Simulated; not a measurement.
# Pr2O6Al2, PBE +U: a self-consistent calculation at fixed positions

Program: an electronic-structure code (development build), plane waves with its own PAW datasets. The cell is strained, with displaced atoms. It was generated, and needn't be a real material.

## Input

Lengths are in Å, energies in eV and positions fractional. Keys for the starting density, mixing and convergence are left out.

```yaml
crystal:
  lattice:
    - [2.668627, 1.514567, 4.273784]
    - [-2.640169, 1.512273, 4.257094]
    - [0.012243, -3.09915, 4.291123]
  atoms:
    - { symbol: Pr, position: [0.241292, 0.270535, 0.257622], spin: 2.0 }
    - { symbol: Pr, position: [0.740862, 0.775621, 0.809336], spin: -2.0 }
    - { symbol: O, position: [0.767197, 0.741394, 0.23184] }
    - { symbol: O, position: [0.265893, 0.754882, 0.709014] }
    - { symbol: O, position: [0.749433, 0.252667, 0.817525] }
    - { symbol: O, position: [0.220928, 0.287883, 0.81911] }
    - { symbol: O, position: [0.676549, 0.245892, 0.296996] }
    - { symbol: O, position: [0.336743, 0.685709, 0.202838] }
    - { symbol: Al, position: [0.982444, 0.0141, 0.964825] }
    - { symbol: Al, position: [0.471197, 0.50554, 0.532462] }
kpoints:
  mp_grid: { grid: [4, 4, 4], shift: [0.0, 0.0, 0.5] }
magnetization:
  spin_polarized: true
scf:
  occupations: { method: methfessel_paxton, width: 0.1905 }
hamiltonian:
  pseudopotentials: { kind: paw }
  xc: pbe
  hubbard:
    sites: [{ species: Pr, l: f, u_eff: 4.59 }]
    projectors: all-electron-ortho-atomic
basis:
  ecutwfc: 420
```

## Result

- Free energy: -18359.2597 eV per cell, -1835.9260 eV per atom (its zero depends on the PAW datasets)
- Energy extrapolated to zero smearing: -18359.2597 eV per cell
- Valence electrons: 68
- k-points at the start of the run: 32
- Spin: collinear
- Total spin moment of the cell: about 0.0 μB

Electrons near each atom are the smooth valence density's integral over a sphere (radii in Å: Pr 1.40, O 0.95, Al 1.40). The spheres may overlap, only waves up to 11 Å⁻¹ are summed, and the values aren't ionic charges. The spin moments are the program's own, from other spheres that don't overlap.

| Atom | Electrons | Spin moment, μB |
|---|---|---|
| Pr 1 | 10.50 | 1.88 |
| Pr 2 | 10.61 | -1.85 |
| O 3 | 5.85 | 0.00 |
| O 4 | 5.93 | 0.00 |
| O 5 | 5.98 | 0.00 |
| O 6 | 5.85 | 0.00 |
| O 7 | 5.79 | 0.00 |
| O 8 | 5.85 | 0.00 |
| Al 9 | 5.11 | 0.00 |
| Al 10 | 5.07 | 0.00 |

Long-wave Fourier components of the smooth valence density, as the integral over the cell of the density times exp(-iG·r), in electrons:

| h k l | d, Å | Re | Im |
|---|---|---|---|
| 0 0 1 | 4.356 | 6.36 | -0.70 |
| 1 0 0 | 4.332 | -4.18 | 0.27 |
| 0 1 0 | 4.314 | -3.15 | -0.41 |
| 1 1 1 | 4.274 | -2.24 | 1.40 |
| 1 0 1 | 3.757 | -1.89 | 6.31 |
| 0 1 1 | 3.739 | -4.01 | 3.92 |
| 1 1 0 | 3.724 | -3.08 | 3.01 |
| 1 0 -1 | 2.662 | 1.62 | -1.73 |
| 0 1 -1 | 2.660 | 1.37 | -2.01 |
| 1 -1 0 | 2.654 | 2.91 | 4.96 |
| 1 1 2 | 2.646 | 0.18 | -6.56 |
| 2 1 1 | 2.630 | 0.95 | 5.49 |
| 1 2 1 | 2.616 | 0.44 | -2.47 |
| 1 0 2 | 2.271 | -4.29 | 0.99 |

This state isn't known to be the ground state. An open f shell has many self-consistent states, and a run often ends in a higher one.
